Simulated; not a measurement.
# Ag3Tb3In3, PBE: a self-consistent calculation at fixed positions

Program: an electronic-structure code (development build), plane waves with its own PAW datasets. The cell is a known structure type with other elements put in, then strained and with its atoms displaced. It was generated, and needn't be a real material.

## Input

Lengths are in Å, energies in eV and positions fractional. Keys for the starting density, mixing and convergence are left out.

```yaml
crystal:
  lattice:
    - [7.193361, 0.200187, 0.046787]
    - [-3.423313, 6.255692, -0.164904]
    - [0.027079, -0.094573, 4.220809]
  atoms:
    - { symbol: Ag, position: [0.988832, 0.984562, 0.947962] }
    - { symbol: Tb, position: [0.579801, 0.989023, 0.031974] }
    - { symbol: Tb, position: [0.4065, 0.419381, 0.990364] }
    - { symbol: Tb, position: [0.999272, 0.59404, 0.985864] }
    - { symbol: In, position: [0.256877, 0.010284, 0.536285] }
    - { symbol: In, position: [0.773547, 0.799526, 0.536046] }
    - { symbol: In, position: [0.976353, 0.231845, 0.462547] }
    - { symbol: Ag, position: [0.338364, 0.695785, 0.515258] }
    - { symbol: Ag, position: [0.654351, 0.334699, 0.479024] }
kpoints:
  mp_grid: { grid: [3, 3, 4], shift: [0.5, 0.0, 0.0] }
magnetization:
  spin_polarized: false
scf:
  occupations: { method: fermi_dirac }
  lower_state_search: "off"
hamiltonian:
  pseudopotentials: { kind: paw }
  xc: pbe
basis:
  ecutwfc: 420
```

## Result

- Free energy: -69382.2251 eV per cell, -7709.1361 eV per atom (its zero depends on the PAW datasets)
- Energy extrapolated to zero smearing: -69380.9672 eV per cell
- Valence electrons: 153
- k-points at the start of the run: 19
- Spin: not polarised

Electrons near each atom are the smooth valence density's integral over a sphere (radii in Å: Ag 1.40, Tb 1.40, In 1.40). The spheres may overlap, only waves up to 11 Å⁻¹ are summed, and the values aren't ionic charges.

| Atom | Electrons |
|---|---|
| Ag 1 | 18.59 |
| Tb 2 | 16.99 |
| Tb 3 | 16.89 |
| Tb 4 | 16.91 |
| In 5 | 11.76 |
| In 6 | 11.88 |
| In 7 | 11.67 |
| Ag 8 | 18.31 |
| Ag 9 | 18.26 |

Long-wave Fourier components of the smooth valence density, as its integral over the cell times exp(-iG·r), in electrons:

| h k l | d, Å | Re | Im |
|---|---|---|---|
| 1 0 0 | 6.406 | -1.10 | 1.20 |
| 0 1 0 | 6.344 | 6.92 | 4.20 |
| 1 -1 0 | 6.108 | -1.07 | 0.22 |
| 0 0 1 | 4.217 | -1.29 | 5.73 |
| 1 1 0 | 3.736 | 18.7 | 11.8 |
| 2 -1 0 | 3.592 | 16.7 | -5.04 |
| 0 1 -1 | 3.588 | 10.8 | -0.23 |
| 1 -2 0 | 3.559 | 19.8 | 13.9 |
| 1 0 -1 | 3.538 | 5.90 | -6.69 |
| 1 -1 1 | 3.527 | 14.2 | 9.15 |
| 1 0 1 | 3.507 | 14.6 | 4.98 |
| 0 1 1 | 3.441 | -3.33 | 5.76 |
| 1 -1 -1 | 3.416 | 8.07 | -7.71 |
| 2 0 0 | 3.203 | 17.9 | 7.84 |

This state isn't known to be the ground state.
